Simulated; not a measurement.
# MgSnNi2, PBE: a self-consistent calculation at fixed positions

Program: an electronic-structure code (development build), plane waves with its own PAW datasets. The cell matches entry 1522736 of the Crystallography Open Database, at 1.040 times its volume per atom.

## Input

Lengths are in Å, energies in eV and positions fractional. Keys for the starting density, mixing and convergence are left out.

```yaml
crystal:
  lattice:
    - [0.0, 3.088959, 3.088959]
    - [3.088959, 0.0, 3.088959]
    - [3.088959, 3.088959, 0.0]
  atoms:
    - { symbol: Mg, position: [0.5, 0.5, 0.5] }
    - { symbol: Sn, position: [0.0, 0.0, 0.0] }
    - { symbol: Ni, position: [0.25, 0.25, 0.25] }
    - { symbol: Ni, position: [0.75, 0.75, 0.75] }
kpoints:
  mp_grid: { grid: [5, 5, 5], shift: [0.0, 0.0, 0.0] }
magnetization:
  spin_polarized: false
scf:
  occupations: { method: fermi_dirac }
  lower_state_search: "off"
hamiltonian:
  pseudopotentials: { kind: paw }
  xc: pbe
basis:
  ecutwfc: 420
```

## Result

- Free energy: -19628.5445 eV per cell, -4907.1361 eV per atom (its zero depends on the PAW datasets)
- Energy extrapolated to zero smearing: -19628.5068 eV per cell
- Valence electrons: 60
- k-points at the start of the run: 10
- Spin: not polarised

Electrons near each atom are the smooth valence density's integral over a sphere (radii in Å: Mg 1.40, Sn 1.40, Ni 1.38). The spheres may overlap, only waves up to 11 Å⁻¹ are summed, and the values aren't ionic charges.

| Atom | Electrons |
|---|---|
| Mg 1 | 9.16 |
| Sn 2 | 12.38 |
| Ni 3 | 17.70 |
| Ni 4 | 17.70 |

Long-wave Fourier components of the smooth valence density, as its integral over the cell times exp(-iG·r), in electrons:

| h k l | d, Å | Re | Im |
|---|---|---|---|
| 0 1 0 | 3.567 | 1.67 | 0.00 |
| 1 0 0 | 3.567 | 1.67 | 0.00 |
| 1 1 1 | 3.567 | 1.67 | 0.00 |
| 0 0 1 | 3.567 | 1.67 | 0.00 |
| 0 1 1 | 3.089 | -12.1 | 0.00 |
| 1 0 1 | 3.089 | -12.1 | 0.00 |
| 1 1 0 | 3.089 | -12.1 | 0.00 |
| 1 1 2 | 2.184 | 34.3 | 0.00 |
| 1 2 1 | 2.184 | 34.3 | 0.00 |
| 1 -1 0 | 2.184 | 34.3 | 0.00 |
| 2 1 1 | 2.184 | 34.3 | 0.00 |
| 0 1 -1 | 2.184 | 34.3 | 0.00 |
| 1 0 -1 | 2.184 | 34.3 | 0.00 |
| 1 2 2 | 1.863 | -0.77 | 0.00 |

This state isn't known to be the ground state.
